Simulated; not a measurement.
# K4Sb4Mn4, PBE: a self-consistent calculation at fixed positions

Program: an electronic-structure code (development build), plane waves with its own PAW datasets. The cell is strained, with displaced atoms. It was generated, and needn't be a real material.

## Input

Lengths are in Å, energies in eV and positions fractional. Keys for the starting density, mixing and convergence are left out.

```yaml
crystal:
  lattice:
    - [9.832731, -0.312968, -0.275762]
    - [-0.156484, 4.665447, 0.026784]
    - [4.674471, -0.109494, 8.184963]
  atoms:
    - { symbol: K, position: [0.159443, 0.54504, 0.676383] }
    - { symbol: K, position: [0.659471, 0.538732, 0.69104] }
    - { symbol: K, position: [0.082116, 0.96258, 0.334128] }
    - { symbol: K, position: [0.576363, 0.011368, 0.331002] }
    - { symbol: Sb, position: [0.431736, 0.531561, 0.153881] }
    - { symbol: Sb, position: [0.912843, 0.522276, 0.176357] }
    - { symbol: Sb, position: [0.330683, 0.988703, 0.814738] }
    - { symbol: Sb, position: [0.845099, 0.000866, 0.828051] }
    - { symbol: Mn, position: [0.981822, 0.032588, 0.995429] }
    - { symbol: Mn, position: [0.49444, 0.984462, 0.996672] }
    - { symbol: Mn, position: [0.250515, 0.444874, 0.009231] }
    - { symbol: Mn, position: [0.762925, 0.548143, 0.988363] }
kpoints:
  mp_grid: { grid: [2, 4, 2], shift: [0.5, 0.0, 0.0] }
magnetization:
  spin_polarized: false
scf:
  occupations: { method: fermi_dirac }
  lower_state_search: "off"
hamiltonian:
  pseudopotentials: { kind: paw }
  xc: pbe
basis:
  ecutwfc: 420
```

## Result

- Free energy: -47679.9620 eV per cell, -3973.3302 eV per atom (its zero depends on the PAW datasets)
- Energy extrapolated to zero smearing: -47679.5622 eV per cell
- Valence electrons: 156
- k-points at the start of the run: 8
- Spin: not polarised

Electrons near each atom are the smooth valence density's integral over a sphere (radii in Å: K 1.40, Sb 1.40, Mn 1.40). The spheres may overlap, only waves up to 11 Å⁻¹ are summed, and the values aren't ionic charges.

| Atom | Electrons |
|---|---|
| K 1 | 7.86 |
| K 2 | 7.85 |
| K 3 | 7.83 |
| K 4 | 7.84 |
| Sb 5 | 13.20 |
| Sb 6 | 13.11 |
| Sb 7 | 13.09 |
| Sb 8 | 13.25 |
| Mn 9 | 14.21 |
| Mn 10 | 14.17 |
| Mn 11 | 14.09 |
| Mn 12 | 14.22 |

Long-wave Fourier components of the smooth valence density, as its integral over the cell times exp(-iG·r), in electrons:

| h k l | d, Å | Re | Im |
|---|---|---|---|
| 1 0 0 | 8.662 | 1.18 | 1.63 |
| 0 0 1 | 8.312 | 68.5 | 2.82 |
| 1 0 1 | 8.244 | 0.15 | 3.07 |
| 1 0 -1 | 4.946 | -0.48 | 1.45 |
| 2 0 1 | 4.902 | -0.24 | 3.53 |
| 1 0 2 | 4.712 | -4.54 | 3.14 |
| 0 1 0 | 4.658 | 1.60 | 7.48 |
| 2 0 0 | 4.331 | 3.89 | 22.2 |
| 1 -1 0 | 4.213 | 5.52 | 1.54 |
| 0 0 2 | 4.156 | 8.53 | 1.17 |
| 1 -1 1 | 4.146 | 8.72 | 7.38 |
| 2 0 2 | 4.122 | 1.23 | -10.2 |
| 0 1 1 | 4.079 | -1.76 | 15.6 |
| 0 1 -1 | 4.049 | -1.59 | -18.4 |

This state isn't known to be the ground state.
